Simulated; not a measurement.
# AgSr3O, r2SCAN: a self-consistent calculation at fixed positions

Program: an electronic-structure code (development build), plane waves with its own PAW datasets. The cell is a known structure type with other elements put in, at an estimated volume. It was generated, and needn't be a real material.

## Input

Lengths are in Å, energies in eV and positions fractional. Keys for the starting density, mixing and convergence are left out.

```yaml
crystal:
  lattice:
    - [5.057324, 0.0, 0.0]
    - [0.0, 5.057324, 0.0]
    - [0.0, 0.0, 5.057324]
  atoms:
    - { symbol: Ag, position: [0.5, 0.5, 0.5] }
    - { symbol: Sr, position: [0.5, 0.0, 0.0] }
    - { symbol: Sr, position: [0.0, 0.5, 0.0] }
    - { symbol: Sr, position: [0.0, 0.0, 0.5] }
    - { symbol: O, position: [0.0, 0.0, 0.0] }
kpoints:
  mp_grid: { grid: [4, 4, 4], shift: [0.5, 0.5, 0.5] }
magnetization:
  spin_polarized: false
scf:
  occupations: { method: fermi_dirac }
  lower_state_search: "off"
hamiltonian:
  pseudopotentials: { kind: paw }
  xc: r2scan
basis:
  ecutwfc: 500
```

## Result

- Free energy: -18841.3664 eV per cell, -3768.2733 eV per atom (its zero depends on the PAW datasets)
- Energy extrapolated to zero smearing: -18841.3052 eV per cell
- Valence electrons: 55
- k-points at the start of the run: 4
- Spin: not polarised

Electrons near each atom are the smooth valence density's integral over a sphere (radii in Å: Ag 1.40, Sr 1.40, O 0.95). The spheres may overlap, only waves up to 11 Å⁻¹ are summed, and the values aren't ionic charges.

| Atom | Electrons |
|---|---|
| Ag 1 | 18.02 |
| Sr 2 | 8.09 |
| Sr 3 | 8.09 |
| Sr 4 | 8.09 |
| O 5 | 5.70 |

Long-wave Fourier components of the smooth valence density, as its integral over the cell times exp(-iG·r), in electrons:

| h k l | d, Å | Re | Im |
|---|---|---|---|
| 0 0 1 | 5.057 | -3.73 | 0.00 |
| 0 1 0 | 5.057 | -3.73 | 0.00 |
| 1 0 0 | 5.057 | -3.73 | 0.00 |
| 0 1 1 | 3.576 | 13.7 | 0.00 |
| 0 1 -1 | 3.576 | 13.7 | 0.00 |
| 1 0 1 | 3.576 | 13.7 | 0.00 |
| 1 0 -1 | 3.576 | 13.7 | 0.00 |
| 1 1 0 | 3.576 | 13.7 | 0.00 |
| 1 -1 0 | 3.576 | 13.7 | 0.00 |
| 1 1 1 | 2.920 | -21.1 | 0.00 |
| 1 1 -1 | 2.920 | -21.1 | 0.00 |
| 1 -1 1 | 2.920 | -21.1 | 0.00 |
| 1 -1 -1 | 2.920 | -21.1 | 0.00 |
| 0 0 2 | 2.529 | 26.1 | 0.00 |

This state isn't known to be the ground state.
